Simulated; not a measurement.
# Pt3As4S4, PBE: a self-consistent calculation at fixed positions

Program: an electronic-structure code (development build), plane waves with its own PAW datasets. The cell is a crystal's, with a point defect. It was generated, and needn't be a real material.

## Input

Lengths are in Å, energies in eV and positions fractional. Keys for the starting density, mixing and convergence are left out.

```yaml
crystal:
  lattice:
    - [11.439193, 0.038322, -0.038092]
    - [0.012668, 3.885744, -0.050841]
    - [-0.018291, -0.073851, 5.41567]
  atoms:
    - { symbol: Pt, position: [0.168353, 0.223797, 0.036654] }
    - { symbol: Pt, position: [0.338281, 0.727192, 0.557703] }
    - { symbol: Pt, position: [0.657286, 0.25005, 0.439408] }
    - { symbol: As, position: [0.012018, 0.189774, 0.344066] }
    - { symbol: As, position: [0.477712, 0.786714, 0.841222] }
    - { symbol: As, position: [0.522038, 0.284187, 0.154706] }
    - { symbol: As, position: [0.990849, 0.777502, 0.680786] }
    - { symbol: S, position: [0.164285, 0.777561, 0.80594] }
    - { symbol: S, position: [0.328281, 0.260708, 0.313108] }
    - { symbol: S, position: [0.682116, 0.799535, 0.701606] }
    - { symbol: S, position: [0.825988, 0.304816, 0.170587] }
kpoints:
  mp_grid: { grid: [2, 5, 4], shift: [0.5, 0.0, 0.5] }
magnetization:
  spin_polarized: false
scf:
  occupations: { method: gaussian, width: 0.2812 }
  lower_state_search: "off"
hamiltonian:
  pseudopotentials: { kind: paw }
  xc: pbe
basis:
  ecutwfc: 420
```

## Result

- Free energy: -60600.1120 eV per cell, -5509.1011 eV per atom (its zero depends on the PAW datasets)
- Energy extrapolated to zero smearing: -60599.9890 eV per cell
- Valence electrons: 138
- k-points at the start of the run: 20
- Spin: not polarised

Electrons near each atom are the smooth valence density's integral over a sphere (radii in Å: Pt 1.40, As 1.40, S 1.32). The spheres may overlap, only waves up to 11 Å⁻¹ are summed, and the values aren't ionic charges.

| Atom | Electrons |
|---|---|
| Pt 1 | 17.26 |
| Pt 2 | 17.30 |
| Pt 3 | 17.18 |
| As 4 | 14.02 |
| As 5 | 14.25 |
| As 6 | 14.35 |
| As 7 | 14.10 |
| S 8 | 5.94 |
| S 9 | 5.61 |
| S 10 | 5.28 |
| S 11 | 5.17 |

Long-wave Fourier components of the smooth valence density, as its integral over the cell times exp(-iG·r), in electrons:

| h k l | d, Å | Re | Im |
|---|---|---|---|
| 1 0 0 | 11.439 | -9.43 | -15.2 |
| 2 0 0 | 5.719 | 19.5 | -13.8 |
| 0 0 1 | 5.414 | -11.2 | -2.20 |
| 1 0 -1 | 4.906 | -8.32 | -10.9 |
| 1 0 1 | 4.881 | 6.05 | -11.1 |
| 2 0 -1 | 3.945 | 12.8 | -12.8 |
| 2 0 1 | 3.919 | -3.74 | -8.05 |
| 0 1 0 | 3.885 | 6.94 | -12.4 |
| 3 0 0 | 3.813 | 13.9 | -0.54 |
| 1 1 0 | 3.686 | 19.0 | -6.15 |
| 1 -1 0 | 3.671 | -4.41 | 3.09 |
| 2 1 0 | 3.223 | -24.3 | 1.59 |
| 2 -1 0 | 3.204 | 34.8 | -10.2 |
| 0 1 -1 | 3.197 | 55.2 | -13.7 |

This state isn't known to be the ground state.
